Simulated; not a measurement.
# Se2ScRb, PBE: a self-consistent calculation at fixed positions

Program: an electronic-structure code (development build), plane waves with its own PAW datasets. The cell is a known structure type with other elements put in, at an estimated volume, with no exact symmetry. It was generated, and needn't be a real material.

## Input

Lengths are in Å, energies in eV and positions fractional. Keys for the starting density, mixing and convergence are left out.

```yaml
crystal:
  lattice:
    - [2.04212784, 3.56890618, -0.00694279]
    - [-2.05124355, 3.57416864, -0.00048463]
    - [-0.00901738, -2.38903002, 7.62899468]
  atoms:
    - { symbol: Se, position: [0.133366, 0.319257, 0.709539] }
    - { symbol: Se, position: [0.798123, 0.675992, 0.290519] }
    - { symbol: Sc, position: [0.547871, 0.525678, 0.501295] }
    - { symbol: Rb, position: [0.943291, 0.982707, 0.026479] }
kpoints:
  mp_grid: { grid: [5, 5, 3], shift: [0.0, 0.0, 0.0] }
magnetization:
  spin_polarized: false
scf:
  occupations: { method: gaussian, width: 0.0674 }
  lower_state_search: "off"
hamiltonian:
  pseudopotentials: { kind: paw }
  xc: pbe
basis:
  ecutwfc: 420
```

## Result

- Free energy: -16346.6897 eV per cell, -4086.6724 eV per atom (its zero depends on the PAW datasets)
- Energy extrapolated to zero smearing: -16346.6897 eV per cell
- Valence electrons: 52
- k-points at the start of the run: 38
- Spin: not polarised

Electrons near each atom are the smooth valence density's integral over a sphere (radii in Å: Se 1.40, Sc 1.40, Rb 1.40). The spheres may overlap, only waves up to 11 Å⁻¹ are summed, and the values aren't ionic charges.

| Atom | Electrons |
|---|---|
| Se 1 | 15.10 |
| Se 2 | 15.13 |
| Sc 3 | 9.49 |
| Rb 4 | 7.52 |

Long-wave Fourier components of the smooth valence density, as its integral over the cell times exp(-iG·r), in electrons:

| h k l | d, Å | Re | Im |
|---|---|---|---|
| 0 0 1 | 7.627 | -9.74 | -1.19 |
| 0 0 2 | 3.813 | -9.44 | -1.86 |
| 1 1 -1 | 3.530 | 2.12 | 7.11 |
| 0 1 0 | 3.514 | -12.5 | 1.54 |
| 1 0 0 | 3.504 | 9.65 | 6.44 |
| 1 1 0 | 3.407 | -12.5 | -6.36 |
| 0 1 -1 | 3.394 | -6.52 | -0.01 |
| 1 0 -1 | 3.392 | -11.5 | -4.52 |
| 1 1 -2 | 3.032 | 28.0 | 4.86 |
| 0 1 1 | 3.022 | 32.1 | -0.97 |
| 1 0 1 | 3.010 | 25.3 | 2.25 |
| 1 1 1 | 2.813 | 4.80 | 5.43 |
| 1 0 -2 | 2.809 | -2.91 | 4.11 |
| 0 1 -2 | 2.805 | 14.7 | 2.73 |

This state isn't known to be the ground state.
